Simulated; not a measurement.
# CsCl, PBE: a self-consistent calculation at fixed positions

Program: an electronic-structure code (development build), plane waves with its own PAW datasets. The cell is strained, with displaced atoms. It was generated, and needn't be a real material.

## Input

Lengths are in Å, energies in eV and positions fractional. Keys for the starting density, mixing and convergence are left out.

```yaml
crystal:
  lattice:
    - [-0.025922, 3.510241, 3.485443]
    - [3.43075, 0.026847, 3.432674]
    - [3.44478, 3.471503, 0.012816]
  atoms:
    - { symbol: Cs, position: [0.967738, 0.055369, 0.017953] }
    - { symbol: Cl, position: [0.457751, 0.539408, 0.468877] }
kpoints:
  mp_grid: { grid: [5, 5, 5], shift: [0.0, 0.0, 0.0] }
magnetization:
  spin_polarized: false
scf:
  occupations: { method: fermi_dirac }
  lower_state_search: "off"
hamiltonian:
  pseudopotentials: { kind: paw }
  xc: pbe
basis:
  ecutwfc: 420
```

## Result

- Free energy: -6754.1565 eV per cell, -3377.0782 eV per atom (its zero depends on the PAW datasets)
- Energy extrapolated to zero smearing: -6754.1565 eV per cell
- Valence electrons: 16
- k-points at the start of the run: 63
- Spin: not polarised

Electrons near each atom are the smooth valence density's integral over a sphere (radii in Å: Cs 1.40, Cl 1.28). The spheres may overlap, only waves up to 11 Å⁻¹ are summed, and the values aren't ionic charges.

| Atom | Electrons |
|---|---|
| Cs 1 | 6.70 |
| Cl 2 | 6.22 |

Long-wave Fourier components of the smooth valence density, as its integral over the cell times exp(-iG·r), in electrons:

| h k l | d, Å | Re | Im |
|---|---|---|---|
| 1 0 0 | 4.041 | -0.14 | -0.35 |
| 1 1 1 | 4.000 | -0.27 | -2.24 |
| 0 0 1 | 3.981 | -0.17 | -1.48 |
| 0 1 0 | 3.959 | -0.37 | -0.39 |
| 1 0 1 | 3.477 | 7.77 | 2.29 |
| 1 1 0 | 3.452 | 8.12 | -0.48 |
| 0 1 1 | 3.450 | 7.75 | -1.93 |
| 2 1 1 | 2.473 | 3.99 | 1.05 |
| 1 0 -1 | 2.455 | 4.10 | 0.71 |
| 1 -1 0 | 2.453 | 3.61 | 2.11 |
| 1 1 2 | 2.445 | 3.83 | 0.35 |
| 0 1 -1 | 2.427 | 3.78 | -1.41 |
| 1 2 1 | 2.426 | 3.76 | -1.03 |
| 2 0 1 | 2.109 | -0.34 | -0.82 |

This state isn't known to be the ground state.
